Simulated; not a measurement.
# NaO3Cd2, a composed functional: a self-consistent calculation at fixed positions

Program: an electronic-structure code (development build), plane waves with its own PAW datasets. The cell is a known structure type with other elements put in, at an estimated volume. It was generated, and needn't be a real material.

## Input

Lengths are in Å, energies in eV and positions fractional. Keys for the starting density, mixing and convergence are left out.

```yaml
crystal:
  lattice:
    - [3.448913, 0.0, 0.0]
    - [-1.724456, 2.986847, 0.0]
    - [0.0, 0.0, 8.803952]
  atoms:
    - { symbol: Na, position: [0.0, 0.0, 0.5] }
    - { symbol: O, position: [0.33333, 0.66667, 0.665] }
    - { symbol: O, position: [0.66667, 0.33333, 0.335] }
    - { symbol: O, position: [0.0, 0.0, 0.0] }
    - { symbol: Cd, position: [0.33333, 0.66667, 0.1647] }
    - { symbol: Cd, position: [0.66667, 0.33333, 0.8353] }
kpoints:
  mp_grid: { grid: [6, 6, 2], shift: [0.0, 0.0, 0.0] }
magnetization:
  spin_polarized: false
scf:
  occupations: { method: fermi_dirac }
  lower_state_search: "off"
hamiltonian:
  pseudopotentials: { kind: paw }
  xc: { exchange: { pbe: 0.72, rpw86: 0.28 }, correlation: pbe }
basis:
  ecutwfc: 420
```

## Result

- Free energy: -19729.2442 eV per cell, -3288.2074 eV per atom (its zero depends on the PAW datasets)
- Energy extrapolated to zero smearing: -19729.1453 eV per cell
- Valence electrons: 67
- k-points at the start of the run: 14
- Spin: not polarised

Electrons near each atom are the smooth valence density's integral over a sphere (radii in Å: Na 1.40, O 0.95, Cd 1.40). The spheres may overlap, only waves up to 11 Å⁻¹ are summed, and the values aren't ionic charges.

| Atom | Electrons |
|---|---|
| Na 1 | 8.35 |
| O 2 | 5.43 |
| O 3 | 5.43 |
| O 4 | 5.49 |
| Cd 5 | 18.51 |
| Cd 6 | 18.51 |

Long-wave Fourier components of the smooth valence density, as its integral over the cell times exp(-iG·r), in electrons:

| h k l | d, Å | Re | Im |
|---|---|---|---|
| 0 0 1 | 8.804 | 10.6 | 0.00 |
| 0 0 2 | 4.402 | -7.77 | 0.00 |
| 0 1 0 | 2.987 | -6.73 | 0.00 |
| 1 0 0 | 2.987 | -6.73 | 0.00 |
| 1 -1 0 | 2.987 | -6.73 | 0.00 |
| 0 0 3 | 2.935 | -19.9 | 0.00 |
| 0 1 1 | 2.829 | 6.20 | 0.00 |
| 0 1 -1 | 2.829 | -19.5 | 0.00 |
| 1 0 1 | 2.829 | -19.5 | 0.00 |
| 1 0 -1 | 2.829 | 6.20 | 0.00 |
| 1 -1 1 | 2.829 | 6.20 | 0.00 |
| 1 -1 -1 | 2.829 | -19.5 | 0.00 |
| 0 1 2 | 2.472 | 40.8 | 0.00 |
| 0 1 -2 | 2.472 | -6.13 | 0.00 |

This state isn't known to be the ground state.
